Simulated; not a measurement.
# Ca2Ti2Si2O10, r2SCAN: a self-consistent calculation at fixed positions

Program: an electronic-structure code (development build), plane waves with its own PAW datasets. The cell matches entry 9001326 of the Crystallography Open Database, at 1.045 times its volume per atom.

## Input

Lengths are in Å, energies in eV and positions fractional. Keys for the starting density, mixing and convergence are left out.

```yaml
crystal:
  lattice:
    - [3.32147402, 4.41121378, 0.0]
    - [3.32147402, -4.41121378, 0.0]
    - [2.90637855, 0.0, -6.54627169]
  atoms:
    - { symbol: Ca, position: [0.1673, 0.8327, 0.25] }
    - { symbol: Ca, position: [0.8327, 0.1673, 0.75] }
    - { symbol: Ti, position: [0.5, 0.5, 0.0] }
    - { symbol: Ti, position: [0.5, 0.5, 0.5] }
    - { symbol: Si, position: [0.1832, 0.8168, 0.75] }
    - { symbol: Si, position: [0.8168, 0.1832, 0.25] }
    - { symbol: O, position: [0.5717, 0.4283, 0.75] }
    - { symbol: O, position: [0.4283, 0.5717, 0.25] }
    - { symbol: O, position: [0.2522, 0.1192, 0.5892] }
    - { symbol: O, position: [0.8808, 0.7478, 0.9108] }
    - { symbol: O, position: [0.7478, 0.8808, 0.4108] }
    - { symbol: O, position: [0.1192, 0.2522, 0.0892] }
    - { symbol: O, position: [0.3926, 0.8134, 0.8812] }
    - { symbol: O, position: [0.1866, 0.6074, 0.6188] }
    - { symbol: O, position: [0.6074, 0.1866, 0.1188] }
    - { symbol: O, position: [0.8134, 0.3926, 0.3812] }
kpoints:
  mp_grid: { grid: [4, 4, 3], shift: [0.0, 0.0, 0.0] }
magnetization:
  spin_polarized: false
scf:
  occupations: { method: fermi_dirac, width: 0.0426 }
  lower_state_search: "off"
hamiltonian:
  pseudopotentials: { kind: paw }
  xc: r2scan
basis:
  ecutwfc: 500
```

## Result

- Free energy: -15643.0427 eV per cell, -977.6902 eV per atom (its zero depends on the PAW datasets)
- Energy extrapolated to zero smearing: -15643.0427 eV per cell
- Valence electrons: 112
- k-points at the start of the run: 17
- Spin: not polarised

Electrons near each atom are the smooth valence density's integral over a sphere (radii in Å: Ca 1.40, Ti 1.40, Si 1.40, O 0.95). The spheres may overlap, only waves up to 11 Å⁻¹ are summed, and the values aren't ionic charges.

| Atom | Electrons |
|---|---|
| Ca 1 | 8.46 |
| Ca 2 | 8.46 |
| Ti 3 | 11.71 |
| Ti 4 | 11.71 |
| Si 5 | 6.70 |
| Si 6 | 6.70 |
| O 7 | 5.78 |
| O 8 | 5.78 |
| O 9 | 5.85 |
| O 10 | 5.85 |
| O 11 | 5.85 |
| O 12 | 5.85 |
| O 13 | 5.86 |
| O 14 | 5.86 |
| O 15 | 5.86 |
| O 16 | 5.86 |

Long-wave Fourier components of the smooth valence density, as its integral over the cell times exp(-iG·r), in electrons:

| h k l | d, Å | Re | Im |
|---|---|---|---|
| 0 1 0 | 5.002 | -15.9 | 0.00 |
| 1 0 0 | 5.002 | -15.9 | 0.00 |
| 0 1 1 | 4.829 | 3.04 | 0.00 |
| 1 0 1 | 4.829 | -3.04 | 0.00 |
| 1 -1 0 | 4.411 | 10.3 | 0.00 |
| 1 -1 1 | 3.658 | 0.35 | 0.00 |
| 1 -1 -1 | 3.658 | -0.35 | 0.00 |
| 0 1 -1 | 3.456 | 1.44 | 0.00 |
| 1 0 -1 | 3.456 | -1.44 | 0.00 |
| 0 1 2 | 3.288 | -28.0 | 0.00 |
| 1 0 2 | 3.288 | -28.0 | 0.00 |
| 0 0 2 | 3.273 | 0.91 | 0.00 |
| 1 1 0 | 3.036 | 28.9 | 0.00 |
| 1 1 2 | 2.885 | -7.17 | 0.00 |

This state isn't known to be the ground state.
